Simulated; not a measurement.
# La2S2O2Pd2, RPBE +U: a self-consistent calculation at fixed positions

Program: an electronic-structure code (development build), plane waves with its own PAW datasets. The cell is a known structure type with other elements put in, then strained and with its atoms displaced. It was generated, and needn't be a real material.

## Input

Lengths are in Å, energies in eV and positions fractional. Keys for the starting density, mixing and convergence are left out.

```yaml
crystal:
  lattice:
    - [4.173361, 0.012631, 0.023743]
    - [0.012631, 4.107861, 0.088056]
    - [0.052909, 0.196225, 9.023016]
  atoms:
    - { symbol: La, position: [0.218696, 0.303771, 0.12157] }
    - { symbol: La, position: [0.725326, 0.75255, 0.882763] }
    - { symbol: S, position: [0.25481, 0.307648, 0.689346] }
    - { symbol: S, position: [0.733289, 0.77938, 0.297808] }
    - { symbol: O, position: [0.768006, 0.300254, 0.004292] }
    - { symbol: O, position: [0.268903, 0.766005, 0.005822] }
    - { symbol: Pd, position: [0.80425, 0.287545, 0.4903] }
    - { symbol: Pd, position: [0.191758, 0.717552, 0.513243] }
kpoints:
  mp_grid: { grid: [4, 5, 2], shift: [0.0, 0.5, 0.0] }
magnetization:
  spin_polarized: false
scf:
  occupations: { method: fermi_dirac }
  lower_state_search: "off"
hamiltonian:
  pseudopotentials: { kind: paw }
  xc: rpbe
  hubbard:
    projectors: all-electron-ortho-atomic
    sites: [{ species: La, l: f, u_eff: 7.72 }]
basis:
  ecutwfc: 420
```

## Result

- Free energy: -29437.0929 eV per cell, -3679.6366 eV per atom (its zero depends on the PAW datasets)
- Energy extrapolated to zero smearing: -29436.9770 eV per cell
- Valence electrons: 82
- k-points at the start of the run: 22
- Spin: not polarised

Electrons near each atom are the smooth valence density's integral over a sphere (radii in Å: La 1.40, S 1.32, O 0.95, Pd 1.40). The spheres may overlap, only waves up to 11 Å⁻¹ are summed, and the values aren't ionic charges.

| Atom | Electrons |
|---|---|
| La 1 | 8.38 |
| La 2 | 8.36 |
| S 3 | 5.34 |
| S 4 | 5.23 |
| O 5 | 5.82 |
| O 6 | 5.81 |
| Pd 7 | 17.16 |
| Pd 8 | 17.27 |

Eigenvalues of the Hubbard occupation matrices (for one spin):

- La 1 4f: 0.01 0.01 0.01 0.01 0.01 0.02 0.02
- La 2 4f: 0.00 0.01 0.01 0.01 0.01 0.02 0.02

Long-wave Fourier components of the smooth valence density, as its integral over the cell times exp(-iG·r), in electrons:

| h k l | d, Å | Re | Im |
|---|---|---|---|
| 0 0 1 | 9.016 | -12.0 | -0.36 |
| 0 0 2 | 4.508 | 34.2 | -1.92 |
| 1 0 0 | 4.173 | 9.55 | 0.17 |
| 0 1 0 | 4.105 | -9.90 | 0.88 |
| 1 0 1 | 3.804 | -8.01 | -0.68 |
| 0 1 1 | 3.798 | 1.20 | 0.18 |
| 1 0 -1 | 3.771 | -10.2 | 1.18 |
| 0 1 -1 | 3.677 | 6.37 | 1.18 |
| 0 1 2 | 3.103 | -14.0 | 2.59 |
| 1 0 2 | 3.080 | -6.53 | -1.63 |
| 1 0 -2 | 3.045 | 23.0 | 1.89 |
| 0 0 3 | 3.005 | -14.3 | 0.67 |
| 0 1 -2 | 2.972 | 1.56 | -2.26 |
| 1 1 0 | 2.935 | 15.2 | -1.73 |

This state isn't known to be the ground state.
